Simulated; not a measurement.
# Au4Lu4Pb2, r2SCAN: a self-consistent calculation at fixed positions

Program: an electronic-structure code (development build), plane waves with its own PAW datasets. The cell is a known structure type with other elements put in, then strained and with its atoms displaced. It was generated, and needn't be a real material.

## Input

Lengths are in Å, energies in eV and positions fractional. Keys for the starting density, mixing and convergence are left out.

```yaml
crystal:
  lattice:
    - [8.180154, -0.064058, 0.079316]
    - [-0.064058, 8.08554, 0.056419]
    - [0.036703, 0.026108, 3.54868]
  atoms:
    - { symbol: Au, position: [0.37368, 0.86807, 0.01384] }
    - { symbol: Au, position: [0.127412, 0.371774, 0.990412] }
    - { symbol: Au, position: [0.628596, 0.124118, 0.995613] }
    - { symbol: Au, position: [0.87185, 0.626409, 0.005982] }
    - { symbol: Lu, position: [0.166508, 0.674484, 0.483099] }
    - { symbol: Lu, position: [0.330636, 0.171413, 0.49736] }
    - { symbol: Lu, position: [0.826141, 0.325538, 0.502113] }
    - { symbol: Lu, position: [0.667789, 0.831537, 0.48445] }
    - { symbol: Pb, position: [0.993104, 0.006267, 0.019016] }
    - { symbol: Pb, position: [0.496819, 0.50174, 0.995621] }
kpoints:
  mp_grid: { grid: [3, 3, 5], shift: [0.5, 0.5, 0.0] }
magnetization:
  spin_polarized: false
scf:
  occupations: { method: fermi_dirac }
  lower_state_search: "off"
hamiltonian:
  pseudopotentials: { kind: paw }
  xc: r2scan
basis:
  ecutwfc: 500
```

## Result

- Free energy: -135478.0817 eV per cell, -13547.8082 eV per atom (its zero depends on the PAW datasets)
- Energy extrapolated to zero smearing: -135477.9797 eV per cell
- Valence electrons: 204
- k-points at the start of the run: 23
- Spin: not polarised

Electrons near each atom are the smooth valence density's integral over a sphere (radii in Å: Au 1.40, Lu 1.40, Pb 1.40). The spheres may overlap, only waves up to 11 Å⁻¹ are summed, and the values aren't ionic charges.

| Atom | Electrons |
|---|---|
| Au 1 | 17.98 |
| Au 2 | 17.96 |
| Au 3 | 17.99 |
| Au 4 | 17.96 |
| Lu 5 | 22.80 |
| Lu 6 | 22.78 |
| Lu 7 | 22.80 |
| Lu 8 | 22.80 |
| Pb 9 | 12.06 |
| Pb 10 | 12.05 |

Long-wave Fourier components of the smooth valence density, as its integral over the cell times exp(-iG·r), in electrons:

| h k l | d, Å | Re | Im |
|---|---|---|---|
| 1 0 0 | 8.178 | -0.47 | 0.94 |
| 0 1 0 | 8.084 | 1.04 | -0.10 |
| 1 -1 0 | 5.796 | -29.8 | 1.67 |
| 1 1 0 | 5.704 | -28.2 | 0.66 |
| 2 0 0 | 4.089 | -24.5 | 0.04 |
| 0 2 0 | 4.042 | -26.8 | -0.63 |
| 2 -1 0 | 3.672 | -17.7 | -1.70 |
| 1 -2 0 | 3.647 | 15.2 | 3.23 |
| 2 1 0 | 3.626 | 17.4 | 1.50 |
| 1 2 0 | 3.601 | -16.2 | 0.18 |
| 0 0 1 | 3.548 | -3.75 | -5.19 |
| 1 0 1 | 3.279 | -0.44 | -0.25 |
| 0 1 1 | 3.266 | 4.01 | -1.73 |
| 0 1 -1 | 3.232 | -6.13 | 2.51 |

This state isn't known to be the ground state.
